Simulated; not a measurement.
# Ag2P2Eu2, PBE +U: a self-consistent calculation at fixed positions

Program: an electronic-structure code (development build), plane waves with its own PAW datasets. The cell is strained, with displaced atoms. It was generated, and needn't be a real material.

## Input

Lengths are in Å, energies in eV and positions fractional. Keys for the starting density, mixing and convergence are left out.

```yaml
crystal:
  lattice:
    - [2.108826, 3.759563, 0.054347]
    - [-2.198084, 3.811096, 0.039419]
    - [0.027366, 0.099243, 8.015958]
  atoms:
    - { symbol: Ag, position: [0.380875, 0.290725, 0.716287] }
    - { symbol: Ag, position: [0.712145, 0.708626, 0.256647] }
    - { symbol: P, position: [0.334027, 0.313787, 0.272774] }
    - { symbol: P, position: [0.58168, 0.738289, 0.721194] }
    - { symbol: Eu, position: [0.955299, 0.949517, 0.994759] }
    - { symbol: Eu, position: [0.960782, 0.009421, 0.491637] }
kpoints:
  mp_grid: { grid: [5, 5, 3], shift: [0.5, 0.0, 0.0] }
magnetization:
  spin_polarized: true
scf:
  occupations: { method: fermi_dirac }
hamiltonian:
  pseudopotentials: { kind: paw }
  xc: pbe
  hubbard:
    projectors: all-electron-ortho-atomic
    sites: [{ species: Eu, l: f, u_eff: 4.04 }]
basis:
  ecutwfc: 420
```

## Result

- Free energy: -34227.7095 eV per cell, -5704.6183 eV per atom (its zero depends on the PAW datasets)
- Energy extrapolated to zero smearing: -34227.7020 eV per cell
- Valence electrons: 82
- k-points at the start of the run: 38
- Spin: collinear
- Total spin moment of the cell: about 14.0 μB

Electrons near each atom are the smooth valence density's integral over a sphere (radii in Å: Ag 1.40, P 1.39, Eu 1.40). The spheres may overlap, only waves up to 11 Å⁻¹ are summed, and the values aren't ionic charges. The spin moments are the program's own, from other spheres that don't overlap.

| Atom | Electrons | Spin moment, μB |
|---|---|---|
| Ag 1 | 18.44 | -0.01 |
| Ag 2 | 18.41 | -0.01 |
| P 3 | 4.75 | -0.05 |
| P 4 | 4.89 | -0.04 |
| Eu 5 | 14.87 | 6.82 |
| Eu 6 | 14.98 | 6.77 |

Long-wave Fourier components of the smooth valence density, as its integral over the cell times exp(-iG·r), in electrons:

| h k l | d, Å | Re | Im |
|---|---|---|---|
| 0 0 1 | 8.014 | -5.95 | -0.70 |
| 0 0 2 | 4.007 | -10.0 | -3.04 |
| 1 1 0 | 3.784 | -1.39 | 14.3 |
| 0 1 0 | 3.781 | 14.0 | 3.16 |
| 1 0 0 | 3.705 | 4.58 | 9.20 |
| 1 1 1 | 3.455 | -13.9 | 7.83 |
| 0 1 1 | 3.428 | 22.1 | 6.84 |
| 0 1 -1 | 3.412 | -21.1 | 5.52 |
| 1 1 -1 | 3.389 | 15.0 | -3.88 |
| 1 0 1 | 3.387 | 21.9 | -5.76 |
| 1 0 -1 | 3.339 | -16.5 | 9.35 |
| 1 1 2 | 2.786 | 37.0 | 5.91 |
| 0 1 2 | 2.759 | 19.1 | 3.62 |
| 1 0 2 | 2.746 | 25.8 | 6.12 |

This state isn't known to be the ground state.
